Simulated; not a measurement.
# Mg2B8Ni6, r2SCAN: a self-consistent calculation at fixed positions

Program: an electronic-structure code (development build), plane waves with its own PAW datasets. The cell is a known structure type with other elements put in, at an estimated volume. It was generated, and needn't be a real material.

## Input

Lengths are in Å, energies in eV and positions fractional. Keys for the starting density, mixing and convergence are left out.

```yaml
crystal:
  lattice:
    - [2.850449, 0.0, 0.0]
    - [1.425224, -5.802574, 0.0]
    - [0.0, 0.0, -9.549122]
  atoms:
    - { symbol: Mg, position: [0.5, 0.0, 0.0] }
    - { symbol: Mg, position: [0.5, 0.0, 0.5] }
    - { symbol: B, position: [0.156, 0.688, 0.891] }
    - { symbol: B, position: [0.844, 0.312, 0.391] }
    - { symbol: B, position: [0.844, 0.312, 0.109] }
    - { symbol: B, position: [0.156, 0.688, 0.609] }
    - { symbol: B, position: [0.377, 0.246, 0.75] }
    - { symbol: B, position: [0.623, 0.754, 0.25] }
    - { symbol: Ni, position: [0.0149, 0.9702, 0.75] }
    - { symbol: Ni, position: [0.9851, 0.0298, 0.25] }
    - { symbol: B, position: [0.655, 0.69, 0.75] }
    - { symbol: B, position: [0.345, 0.31, 0.25] }
    - { symbol: Ni, position: [0.2002, 0.5996, 0.3927] }
    - { symbol: Ni, position: [0.7998, 0.4004, 0.8927] }
    - { symbol: Ni, position: [0.7998, 0.4004, 0.6073] }
    - { symbol: Ni, position: [0.2002, 0.5996, 0.1073] }
kpoints:
  mp_grid: { grid: [6, 3, 2], shift: [0.0, 0.5, 0.5] }
magnetization:
  spin_polarized: false
scf:
  occupations: { method: fermi_dirac }
  lower_state_search: "off"
hamiltonian:
  pseudopotentials: { kind: paw }
  xc: r2scan
basis:
  ecutwfc: 500
```

## Result

- Free energy: -40176.7697 eV per cell, -2511.0481 eV per atom (its zero depends on the PAW datasets)
- Energy extrapolated to zero smearing: -40176.6482 eV per cell
- Valence electrons: 152
- k-points at the start of the run: 10
- Spin: not polarised

Electrons near each atom are the smooth valence density's integral over a sphere (radii in Å: Mg 1.40, B 1.15, Ni 1.38). The spheres may overlap, only waves up to 11 Å⁻¹ are summed, and the values aren't ionic charges.

| Atom | Electrons |
|---|---|
| Mg 1 | 9.08 |
| Mg 2 | 9.08 |
| B 3 | 2.86 |
| B 4 | 2.86 |
| B 5 | 2.86 |
| B 6 | 2.86 |
| B 7 | 2.74 |
| B 8 | 2.74 |
| Ni 9 | 18.17 |
| Ni 10 | 18.17 |
| B 11 | 3.03 |
| B 12 | 3.03 |
| Ni 13 | 18.05 |
| Ni 14 | 18.05 |
| Ni 15 | 18.05 |
| Ni 16 | 18.05 |

Long-wave Fourier components of the smooth valence density, as its integral over the cell times exp(-iG·r), in electrons:

| h k l | d, Å | Re | Im |
|---|---|---|---|
| 0 1 0 | 5.803 | -8.78 | 0.00 |
| 0 1 1 | 4.959 | 12.6 | 0.00 |
| 0 1 -1 | 4.959 | -12.6 | 0.00 |
| 0 0 2 | 4.775 | -7.89 | 0.00 |
| 0 1 2 | 3.687 | -23.6 | 0.00 |
| 0 1 -2 | 3.687 | -23.6 | 0.00 |
| 0 2 0 | 2.901 | 47.7 | 0.00 |
| 0 1 3 | 2.791 | 28.6 | 0.00 |
| 0 1 -3 | 2.791 | -28.6 | 0.00 |
| 0 2 1 | 2.776 | -36.8 | 0.00 |
| 0 2 -1 | 2.776 | 36.8 | 0.00 |
| 1 0 0 | 2.768 | 28.2 | 0.00 |
| 1 1 0 | 2.768 | 28.2 | 0.00 |
| 1 1 1 | 2.659 | 26.0 | 0.00 |

This state isn't known to be the ground state.
